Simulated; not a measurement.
# CaMg2As2, a composed functional: a self-consistent calculation at fixed positions

Program: an electronic-structure code (development build), plane waves with its own PAW datasets. The cell is a known structure type with other elements put in, at an estimated volume. It was generated, and needn't be a real material.

## Input

Lengths are in Å, energies in eV and positions fractional. Keys for the starting density, mixing and convergence are left out.

```yaml
crystal:
  lattice:
    - [4.438207, 0.0, 0.0]
    - [-2.219104, 3.843602, 0.0]
    - [0.0, 0.0, 7.21923]
  atoms:
    - { symbol: Ca, position: [0.0, 0.0, 0.0] }
    - { symbol: Mg, position: [0.3333, 0.6667, 0.6315] }
    - { symbol: Mg, position: [0.6667, 0.3333, 0.3685] }
    - { symbol: As, position: [0.3333, 0.6667, 0.246] }
    - { symbol: As, position: [0.6667, 0.3333, 0.754] }
kpoints:
  mp_grid: { grid: [3, 3, 2], shift: [0, 0, 0] }
magnetization:
  spin_polarized: false
scf:
  occupations: { method: fermi_dirac }
hamiltonian:
  pseudopotentials: { kind: paw }
  xc:
    exchange: hjs_pbesol
    correlation: pbesol
    exx: { coeff: 0.297, omega: 0.192 }
basis:
  ecutwfc: 420
```

## Result

The hybrid ran on the mesh above. Its free energy and density were then corrected to a 5×5×3 mesh, by adding the change that a PBEsol run showed between the two meshes.

- Free energy: -15298.9969 eV per cell, -3059.7994 eV per atom (its zero depends on the PAW datasets)
- Valence electrons: 60
- k-points at the start of the run: 8
- Spin: not polarised

Electrons near each atom are the smooth valence density's integral over a sphere (radii in Å: Ca 1.40, Mg 1.40, As 1.40). The spheres may overlap, only waves up to 11 Å⁻¹ are summed, and the values aren't ionic charges.

| Atom | Electrons |
|---|---|
| Ca 1 | 8.35 |
| Mg 2 | 8.91 |
| Mg 3 | 8.91 |
| As 4 | 14.17 |
| As 5 | 14.17 |

Long-wave Fourier components of the smooth valence density, as its integral over the cell times exp(-iG·r), in electrons:

| h k l | d, Å | Re | Im |
|---|---|---|---|
| 0 0 1 | 7.219 | -3.02 | 0.00 |
| 0 1 0 | 3.844 | -12.9 | 0.00 |
| 1 0 0 | 3.844 | -12.9 | 0.00 |
| 1 -1 0 | 3.844 | -12.9 | 0.00 |
| 0 0 2 | 3.610 | -17.5 | 0.00 |
| 1 0 1 | 3.393 | 1.37 | 0.00 |
| 1 0 -1 | 3.393 | 20.4 | 0.00 |
| 0 1 1 | 3.393 | 20.4 | 0.00 |
| 0 1 -1 | 3.393 | 1.37 | 0.00 |
| 1 -1 1 | 3.393 | 20.4 | 0.00 |
| 1 -1 -1 | 3.393 | 1.38 | 0.00 |
| 0 1 2 | 2.631 | 26.9 | 0.00 |
| 0 1 -2 | 2.631 | 2.35 | 0.00 |
| 1 0 2 | 2.631 | 2.35 | 0.00 |

This state isn't known to be the ground state.
